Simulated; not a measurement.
# O7Ca3V2, PBE: a self-consistent calculation at fixed positions

Program: an electronic-structure code (development build), plane waves with its own PAW datasets. The cell is a known structure type with other elements put in, at an estimated volume. It was generated, and needn't be a real material.

## Input

Lengths are in Å, energies in eV and positions fractional. Keys for the starting density, mixing and convergence are left out.

```yaml
crystal:
  lattice:
    - [0.0, 3.674273, 0.0]
    - [3.674273, 0.0, 0.0]
    - [1.837137, 1.837137, -9.687159]
  atoms:
    - { symbol: O, position: [0.0, 0.0, 0.0] }
    - { symbol: Ca, position: [0.3114, 0.3114, 0.3772] }
    - { symbol: Ca, position: [0.6886, 0.6886, 0.6228] }
    - { symbol: O, position: [0.5872, 0.0872, 0.8256] }
    - { symbol: O, position: [0.0872, 0.5872, 0.8256] }
    - { symbol: O, position: [0.4128, 0.9128, 0.1744] }
    - { symbol: O, position: [0.9128, 0.4128, 0.1744] }
    - { symbol: V, position: [0.0987, 0.0987, 0.8026] }
    - { symbol: V, position: [0.9013, 0.9013, 0.1974] }
    - { symbol: O, position: [0.1999, 0.1999, 0.6002] }
    - { symbol: O, position: [0.8001, 0.8001, 0.3998] }
    - { symbol: Ca, position: [0.5, 0.5, 0.0] }
kpoints:
  mp_grid: { grid: [5, 5, 2], shift: [0.0, 0.0, 0.0] }
magnetization:
  spin_polarized: false
scf:
  occupations: { method: fermi_dirac }
  lower_state_search: "off"
hamiltonian:
  pseudopotentials: { kind: paw }
  xc: pbe
basis:
  ecutwfc: 420
```

## Result

- Free energy: -15261.7365 eV per cell, -1271.8114 eV per atom (its zero depends on the PAW datasets)
- Energy extrapolated to zero smearing: -15261.6348 eV per cell
- Valence electrons: 98
- k-points at the start of the run: 18
- Spin: not polarised

Electrons near each atom are the smooth valence density's integral over a sphere (radii in Å: O 0.95, Ca 1.40, V 1.40). The spheres may overlap, only waves up to 11 Å⁻¹ are summed, and the values aren't ionic charges.

| Atom | Electrons |
|---|---|
| O 1 | 5.76 |
| Ca 2 | 8.59 |
| Ca 3 | 8.59 |
| O 4 | 5.81 |
| O 5 | 5.81 |
| O 6 | 5.81 |
| O 7 | 5.81 |
| V 8 | 14.06 |
| V 9 | 14.06 |
| O 10 | 5.69 |
| O 11 | 5.69 |
| Ca 12 | 8.57 |

Long-wave Fourier components of the smooth valence density, as its integral over the cell times exp(-iG·r), in electrons:

| h k l | d, Å | Re | Im |
|---|---|---|---|
| 0 0 1 | 9.687 | 11.1 | 0.00 |
| 0 0 2 | 4.844 | -12.4 | 0.00 |
| 0 1 0 | 3.610 | 11.7 | 0.00 |
| 0 1 1 | 3.610 | 11.7 | 0.00 |
| 1 0 0 | 3.610 | 11.7 | 0.00 |
| 1 0 1 | 3.610 | 11.7 | 0.00 |
| 0 0 3 | 3.229 | -11.3 | 0.00 |
| 0 1 2 | 3.194 | -2.90 | 0.00 |
| 0 1 -1 | 3.194 | -2.90 | 0.00 |
| 1 0 2 | 3.194 | -2.90 | 0.00 |
| 1 0 -1 | 3.194 | -2.90 | 0.00 |
| 0 1 3 | 2.666 | -17.1 | 0.00 |
| 0 1 -2 | 2.666 | -17.1 | 0.00 |
| 1 0 3 | 2.666 | -17.1 | 0.00 |

This state isn't known to be the ground state.
